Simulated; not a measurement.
# NY, PBE: a self-consistent calculation at fixed positions

Program: an electronic-structure code (development build), plane waves with its own PAW datasets. The cell matches entry 1538753 of the Crystallography Open Database, at 1.018 times its volume per atom.

## Input

Lengths are in Å, energies in eV and positions fractional. Keys for the starting density, mixing and convergence are left out.

```yaml
crystal:
  lattice:
    - [0.0, 2.461071, 2.461071]
    - [2.461071, 0.0, 2.461071]
    - [2.461071, 2.461071, 0.0]
  atoms:
    - { symbol: "N", position: [0.0, 0.0, 0.0] }
    - { symbol: "Y", position: [0.5, 0.5, 0.5] }
kpoints:
  mp_grid: { grid: [6, 6, 6], shift: [0.0, 0.0, 0.0] }
magnetization:
  spin_polarized: false
scf:
  occupations: { method: fermi_dirac, width: 0.033 }
  lower_state_search: "off"
hamiltonian:
  pseudopotentials: { kind: paw }
  xc: pbe
basis:
  ecutwfc: 420
```

## Result

- Free energy: -4236.0712 eV per cell, -2118.0356 eV per atom (its zero depends on the PAW datasets)
- Energy extrapolated to zero smearing: -4236.0710 eV per cell
- Valence electrons: 16
- k-points at the start of the run: 16
- Spin: not polarised

Electrons near each atom are the smooth valence density's integral over a sphere (radii in Å: N 1.02, Y 1.40). The spheres may overlap, only waves up to 11 Å⁻¹ are summed, and the values aren't ionic charges.

| Atom | Electrons |
|---|---|
| N 1 | 4.82 |
| Y 2 | 9.01 |

Long-wave Fourier components of the smooth valence density, as its integral over the cell times exp(-iG·r), in electrons:

| h k l | d, Å | Re | Im |
|---|---|---|---|
| 0 0 1 | 2.842 | -1.60 | 0.00 |
| 0 1 0 | 2.842 | -1.60 | 0.00 |
| 1 0 0 | 2.842 | -1.60 | 0.00 |
| 1 1 1 | 2.842 | -1.60 | 0.00 |
| 0 1 1 | 2.461 | 6.98 | 0.00 |
| 1 0 1 | 2.461 | 6.98 | 0.00 |
| 1 1 0 | 2.461 | 6.98 | 0.00 |
| 0 1 -1 | 1.740 | 3.51 | 0.00 |
| 1 0 -1 | 1.740 | 3.51 | 0.00 |
| 1 1 2 | 1.740 | 3.51 | 0.00 |
| 1 -1 0 | 1.740 | 3.51 | 0.00 |
| 1 2 1 | 1.740 | 3.51 | 0.00 |
| 2 1 1 | 1.740 | 3.51 | 0.00 |
| 0 1 2 | 1.484 | -0.28 | 0.00 |

This state isn't known to be the ground state.
